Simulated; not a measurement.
# AgTi2S4, a composed functional: a self-consistent calculation at fixed positions

Program: an electronic-structure code (development build), plane waves with its own PAW datasets. The cell is a known structure type with other elements put in, at an estimated volume. It was generated, and needn't be a real material.

## Input

Lengths are in Å, energies in eV and positions fractional. Keys for the starting density, mixing and convergence are left out.

```yaml
crystal:
  lattice:
    - [0.0, 3.529012, 0.0]
    - [6.112368, 0.0, 0.0]
    - [-3.045475, 1.764506, -6.13392]
  atoms:
    - { symbol: Ag, position: [0.0, 0.0, 0.0] }
    - { symbol: Ti, position: [0.25, 0.75, 0.5] }
    - { symbol: Ti, position: [0.75, 0.25, 0.5] }
    - { symbol: S, position: [0.375, 0.95833, 0.25] }
    - { symbol: S, position: [0.625, 0.04167, 0.75] }
    - { symbol: S, position: [0.875, 0.45833, 0.25] }
    - { symbol: S, position: [0.125, 0.54167, 0.75] }
kpoints:
  mp_grid: { grid: [4, 2, 2], shift: [0, 0, 0] }
magnetization:
  spin_polarized: false
scf:
  occupations: { method: fermi_dirac }
hamiltonian:
  pseudopotentials: { kind: paw }
  xc:
    exchange: hjs_pbesol
    correlation: pbesol
    exx: { coeff: 0.252, omega: 0.299 }
basis:
  ecutwfc: 420
```

## Result

The hybrid ran on the mesh above. Its free energy and density were then corrected to a 5×4×3 mesh, by adding the change that a PBEsol run showed between the two meshes.

- Free energy: -16075.4627 eV per cell, -2296.4947 eV per atom (its zero depends on the PAW datasets)
- Valence electrons: 67
- k-points at the start of the run: 12
- Spin: not polarised

Electrons near each atom are the smooth valence density's integral over a sphere (radii in Å: Ag 1.40, Ti 1.40, S 1.32). The spheres may overlap, only waves up to 11 Å⁻¹ are summed, and the values aren't ionic charges.

| Atom | Electrons |
|---|---|
| Ag 1 | 18.23 |
| Ti 2 | 10.71 |
| Ti 3 | 10.71 |
| S 4 | 5.41 |
| S 5 | 5.41 |
| S 6 | 5.33 |
| S 7 | 5.33 |

Long-wave Fourier components of the smooth valence density, as its integral over the cell times exp(-iG·r), in electrons:

| h k l | d, Å | Re | Im |
|---|---|---|---|
| 0 0 1 | 6.134 | -3.53 | 0.00 |
| 0 1 0 | 5.475 | 16.5 | 0.00 |
| 0 1 -1 | 5.467 | 16.5 | 0.00 |
| 0 1 1 | 3.401 | 13.7 | 0.00 |
| 0 1 -2 | 3.396 | 13.6 | 0.00 |
| 1 0 0 | 3.392 | 13.7 | 0.00 |
| 1 0 1 | 3.392 | 13.7 | 0.00 |
| 0 0 2 | 3.067 | 16.5 | 0.00 |
| 1 1 0 | 3.056 | 21.9 | 0.00 |
| 1 -1 1 | 3.056 | 21.9 | 0.00 |
| 0 2 -1 | 3.056 | 21.9 | 0.00 |
| 0 2 0 | 2.737 | 6.22 | 0.00 |
| 1 1 1 | 2.736 | -8.94 | 0.00 |
| 1 -1 0 | 2.736 | -8.94 | 0.00 |

This state isn't known to be the ground state.
